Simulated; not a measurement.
# Ni2Si2Yb, r2SCANh: a self-consistent calculation at fixed positions

Program: an electronic-structure code (development build), plane waves with its own PAW datasets. The cell is a known structure type with other elements put in, at an estimated volume. It was generated, and needn't be a real material.

## Input

Lengths are in Å, energies in eV and positions fractional. Keys for the starting density, mixing and convergence are left out.

```yaml
crystal:
  lattice:
    - [0.0, 3.981194, 0.0]
    - [3.981194, 0.0, 0.0]
    - [1.990597, 1.990597, -4.785188]
  atoms:
    - { symbol: Ni, position: [0.75, 0.25, 0.5] }
    - { symbol: Ni, position: [0.25, 0.75, 0.5] }
    - { symbol: Si, position: [0.375, 0.375, 0.25] }
    - { symbol: Si, position: [0.625, 0.625, 0.75] }
    - { symbol: Yb, position: [0.0, 0.0, 0.0] }
kpoints:
  mp_grid: { grid: [3, 3, 2], shift: [0, 0, 0] }
magnetization:
  spin_polarized: false
scf:
  occupations: { method: fermi_dirac, width: 0.0253 }
hamiltonian:
  pseudopotentials: { kind: paw }
  xc: r2scanh
basis:
  ecutwfc: 500
```

## Result

The hybrid ran on the mesh above. Its free energy and density were then corrected to a 5×5×4 mesh, by adding the change that an r2SCAN run showed between the two meshes.

- Free energy: -26773.2029 eV per cell, -5354.6406 eV per atom (its zero depends on the PAW datasets)
- Valence electrons: 68
- k-points at the start of the run: 8
- Spin: not polarised

Electrons near each atom are the smooth valence density's integral over a sphere (radii in Å: Ni 1.38, Si 1.40, Yb 1.40). The spheres may overlap, only waves up to 11 Å⁻¹ are summed, and the values aren't ionic charges.

| Atom | Electrons |
|---|---|
| Ni 1 | 17.98 |
| Ni 2 | 17.98 |
| Si 3 | 3.69 |
| Si 4 | 3.69 |
| Yb 5 | 22.12 |

Long-wave Fourier components of the smooth valence density, as its integral over the cell times exp(-iG·r), in electrons:

| h k l | d, Å | Re | Im |
|---|---|---|---|
| 0 0 1 | 4.785 | -11.8 | 0.00 |
| 0 1 0 | 3.676 | 15.9 | 0.00 |
| 0 1 1 | 3.676 | 15.9 | 0.00 |
| 1 0 0 | 3.676 | 15.9 | 0.00 |
| 1 0 1 | 3.676 | 15.9 | 0.00 |
| 1 1 1 | 2.815 | -8.92 | 0.00 |
| 1 -1 0 | 2.815 | -8.94 | 0.00 |
| 0 1 2 | 2.490 | 15.2 | 0.00 |
| 0 1 -1 | 2.490 | 15.2 | 0.00 |
| 1 0 2 | 2.490 | 15.2 | 0.00 |
| 1 0 -1 | 2.490 | 15.2 | 0.00 |
| 1 1 0 | 2.426 | 38.5 | 0.00 |
| 1 1 2 | 2.426 | 38.5 | 0.00 |
| 1 -1 1 | 2.426 | 38.5 | 0.00 |

This state isn't known to be the ground state.
